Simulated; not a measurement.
# O10La3Re2, r2SCAN: a self-consistent calculation at fixed positions

Program: an electronic-structure code (development build), plane waves with its own PAW datasets. The cell matches entry 1530887 of the Crystallography Open Database, at 1.046 times its volume per atom.

## Input

Lengths are in Å, energies in eV and positions fractional. Keys for the starting density, mixing and convergence are left out.

```yaml
crystal:
  lattice:
    - [4.010313, 3.992549, 0.0]
    - [4.010313, -3.992549, 0.0]
    - [3.102636, 0.0, -6.522381]
  atoms:
    - { symbol: O, position: [0.6754, 0.6754, 0.5267] }
    - { symbol: O, position: [0.3246, 0.3246, 0.4733] }
    - { symbol: O, position: [0.9037, 0.9037, 0.7189] }
    - { symbol: O, position: [0.0963, 0.0963, 0.2811] }
    - { symbol: La, position: [0.25651, 0.74349, 0.5] }
    - { symbol: La, position: [0.74349, 0.25651, 0.5] }
    - { symbol: O, position: [0.4013, 0.8717, 0.7878] }
    - { symbol: O, position: [0.1283, 0.5987, 0.2122] }
    - { symbol: O, position: [0.5987, 0.1283, 0.2122] }
    - { symbol: O, position: [0.8717, 0.4013, 0.7878] }
    - { symbol: La, position: [0.0, 0.0, 0.0] }
    - { symbol: Re, position: [0.63546, 0.63546, 0.82572] }
    - { symbol: Re, position: [0.36454, 0.36454, 0.17428] }
    - { symbol: O, position: [0.6455, 0.6455, 0.0978] }
    - { symbol: O, position: [0.3545, 0.3545, 0.9022] }
kpoints:
  mp_grid: { grid: [4, 4, 3], shift: [0.5, 0.5, 0.5] }
magnetization:
  spin_polarized: false
scf:
  occupations: { method: gaussian, width: 0.0701 }
  lower_state_search: "off"
hamiltonian:
  pseudopotentials: { kind: paw }
  xc: r2scan
basis:
  ecutwfc: 500
```

## Result

- Free energy: -46257.9290 eV per cell, -3083.8619 eV per atom (its zero depends on the PAW datasets)
- Energy extrapolated to zero smearing: -46257.9189 eV per cell
- Valence electrons: 123
- k-points at the start of the run: 16
- Spin: not polarised

Electrons near each atom are the smooth valence density's integral over a sphere (radii in Å: O 0.95, La 1.40, Re 1.40). The spheres may overlap, only waves up to 11 Å⁻¹ are summed, and the values aren't ionic charges.

| Atom | Electrons |
|---|---|
| O 1 | 5.72 |
| O 2 | 5.72 |
| O 3 | 5.79 |
| O 4 | 5.79 |
| La 5 | 8.10 |
| La 6 | 8.10 |
| O 7 | 5.73 |
| O 8 | 5.73 |
| O 9 | 5.73 |
| O 10 | 5.73 |
| La 11 | 8.06 |
| Re 12 | 14.45 |
| Re 13 | 14.45 |
| O 14 | 5.72 |
| O 15 | 5.72 |

Long-wave Fourier components of the smooth valence density, as its integral over the cell times exp(-iG·r), in electrons:

| h k l | d, Å | Re | Im |
|---|---|---|---|
| 0 0 1 | 6.522 | 4.34 | 0.00 |
| 0 1 0 | 5.365 | -12.8 | 0.00 |
| 1 0 0 | 5.365 | -12.8 | 0.00 |
| 0 1 1 | 4.996 | -21.5 | 0.00 |
| 1 0 1 | 4.996 | -21.5 | 0.00 |
| 1 -1 0 | 3.993 | 25.4 | 0.00 |
| 1 1 1 | 3.972 | 19.4 | 0.00 |
| 1 1 0 | 3.622 | 5.58 | 0.00 |
| 0 1 -1 | 3.617 | 14.0 | 0.00 |
| 1 0 -1 | 3.617 | 14.0 | 0.00 |
| 1 -1 1 | 3.405 | 14.5 | 0.00 |
| 1 -1 -1 | 3.405 | 14.5 | 0.00 |
| 0 1 2 | 3.290 | -0.87 | 0.00 |
| 1 0 2 | 3.290 | -0.87 | 0.00 |

This state isn't known to be the ground state.
